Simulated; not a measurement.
# LuSi2Hg2, a composed functional: a self-consistent calculation at fixed positions

Program: an electronic-structure code (development build), plane waves with its own PAW datasets. The cell is a known structure type with other elements put in, at an estimated volume. It was generated, and needn't be a real material.

## Input

Lengths are in Å, energies in eV and positions fractional. Keys for the starting density, mixing and convergence are left out.

```yaml
crystal:
  lattice:
    - [0.0, 4.247934, 0.0]
    - [4.247934, 0.0, 0.0]
    - [2.123967, 2.123967, -5.663912]
  atoms:
    - { symbol: Lu, position: [0.0, 0.0, 0.0] }
    - { symbol: Si, position: [0.372, 0.372, 0.256] }
    - { symbol: Si, position: [0.628, 0.628, 0.744] }
    - { symbol: Hg, position: [0.75, 0.25, 0.5] }
    - { symbol: Hg, position: [0.25, 0.75, 0.5] }
kpoints:
  mp_grid: { grid: [3, 3, 2], shift: [0, 0, 0] }
magnetization:
  spin_polarized: false
scf:
  occupations: { method: fermi_dirac }
hamiltonian:
  pseudopotentials: { kind: paw }
  xc: { preset: r2scan0, exx: 0.231 }
basis:
  ecutwfc: 500
```

## Result

The hybrid ran on the mesh above. Its free energy and density were then corrected to a 5×5×3 mesh, by adding the change that an r2SCAN run showed between the two meshes.

- Free energy: -43665.7401 eV per cell, -8733.1480 eV per atom (its zero depends on the PAW datasets)
- Valence electrons: 73
- k-points at the start of the run: 8
- Spin: not polarised

Electrons near each atom are the smooth valence density's integral over a sphere (radii in Å: Lu 1.40, Si 1.40, Hg 1.40). The spheres may overlap, only waves up to 11 Å⁻¹ are summed, and the values aren't ionic charges.

| Atom | Electrons |
|---|---|
| Lu 1 | 22.59 |
| Si 2 | 3.45 |
| Si 3 | 3.45 |
| Hg 4 | 18.96 |
| Hg 5 | 18.96 |

Long-wave Fourier components of the smooth valence density, as its integral over the cell times exp(-iG·r), in electrons:

| h k l | d, Å | Re | Im |
|---|---|---|---|
| 0 0 1 | 5.664 | -12.8 | 0.00 |
| 0 1 0 | 3.978 | 16.8 | 0.00 |
| 0 1 1 | 3.978 | 16.8 | 0.00 |
| 1 0 0 | 3.978 | 16.8 | 0.00 |
| 1 0 1 | 3.978 | 16.8 | 0.00 |
| 1 1 1 | 3.004 | -5.94 | 0.00 |
| 1 -1 0 | 3.004 | -5.96 | 0.00 |
| 0 0 2 | 2.832 | 38.6 | 0.00 |
| 0 1 2 | 2.822 | 17.7 | 0.00 |
| 0 1 -1 | 2.822 | 17.7 | 0.00 |
| 1 0 2 | 2.822 | 17.7 | 0.00 |
| 1 0 -1 | 2.822 | 17.7 | 0.00 |
| 1 1 0 | 2.654 | 38.1 | 0.00 |
| 1 1 2 | 2.654 | 38.1 | 0.00 |

This state isn't known to be the ground state.
